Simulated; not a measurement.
# Au7K4Si2, r2SCAN: a self-consistent calculation at fixed positions

Program: an electronic-structure code (development build), plane waves with its own PAW datasets. The cell is a known structure type with other elements put in, then strained and with its atoms displaced. It was generated, and needn't be a real material.

## Input

Lengths are in Å, energies in eV and positions fractional. Keys for the starting density, mixing and convergence are left out.

```yaml
crystal:
  lattice:
    - [6.421332, -0.063941, 0.002203]
    - [-3.26604, 5.526757, 0.034339]
    - [0.040113, -3.603798, 9.217247]
  atoms:
    - { symbol: Au, position: [0.995655, 0.009695, 0.007934] }
    - { symbol: K, position: [0.186275, 0.388131, 0.573316] }
    - { symbol: K, position: [0.792655, 0.604294, 0.4388] }
    - { symbol: Au, position: [0.773108, 0.976362, 0.769402] }
    - { symbol: Au, position: [0.760293, 0.549161, 0.755321] }
    - { symbol: Au, position: [0.212278, 0.970459, 0.755199] }
    - { symbol: Au, position: [0.225556, 0.014429, 0.24194] }
    - { symbol: Au, position: [0.784534, 0.037876, 0.244062] }
    - { symbol: Au, position: [0.223768, 0.458747, 0.259291] }
    - { symbol: Si, position: [0.457986, 0.917112, 0.355826] }
    - { symbol: Si, position: [0.533838, 0.079465, 0.633809] }
    - { symbol: K, position: [0.313127, 0.615602, 0.947214] }
    - { symbol: K, position: [0.68269, 0.371585, 0.05852] }
kpoints:
  mp_grid: { grid: [4, 4, 2], shift: [0.0, 0.0, 0.0] }
magnetization:
  spin_polarized: false
scf:
  occupations: { method: gaussian, width: 0.0951 }
  lower_state_search: "off"
hamiltonian:
  pseudopotentials: { kind: paw }
  xc: r2scan
basis:
  ecutwfc: 500
```

## Result

- Free energy: -99597.4172 eV per cell, -7661.3398 eV per atom (its zero depends on the PAW datasets)
- Energy extrapolated to zero smearing: -99597.4135 eV per cell
- Valence electrons: 177
- k-points at the start of the run: 20
- Spin: not polarised

Electrons near each atom are the smooth valence density's integral over a sphere (radii in Å: Au 1.40, K 1.40, Si 1.40). The spheres may overlap, only waves up to 11 Å⁻¹ are summed, and the values aren't ionic charges.

| Atom | Electrons |
|---|---|
| Au 1 | 17.94 |
| K 2 | 7.84 |
| K 3 | 7.84 |
| Au 4 | 17.95 |
| Au 5 | 17.95 |
| Au 6 | 17.98 |
| Au 7 | 17.97 |
| Au 8 | 18.05 |
| Au 9 | 17.98 |
| Si 10 | 3.84 |
| Si 11 | 3.56 |
| K 12 | 7.83 |
| K 13 | 7.83 |

Long-wave Fourier components of the smooth valence density, as its integral over the cell times exp(-iG·r), in electrons:

| h k l | d, Å | Re | Im |
|---|---|---|---|
| 0 0 1 | 9.240 | 17.8 | -0.82 |
| 1 -1 0 | 5.488 | 25.3 | 1.91 |
| 1 0 0 | 5.398 | 25.7 | 0.83 |
| 0 1 -1 | 5.376 | 35.3 | 0.35 |
| 1 -1 1 | 5.176 | 35.0 | 5.17 |
| 0 1 0 | 5.130 | 31.8 | -0.72 |
| 1 0 -1 | 5.096 | 33.4 | 3.96 |
| 0 0 2 | 4.620 | -58.0 | 2.21 |
| 1 -1 -1 | 4.364 | -12.3 | -2.16 |
| 1 0 1 | 4.321 | -12.3 | 0.98 |
| 0 1 -2 | 4.278 | -14.3 | 0.26 |
| 0 1 1 | 3.928 | 0.64 | -1.37 |
| 1 -1 2 | 3.926 | -1.38 | 1.41 |
| 1 0 -2 | 3.889 | 2.65 | 2.32 |

This state isn't known to be the ground state.
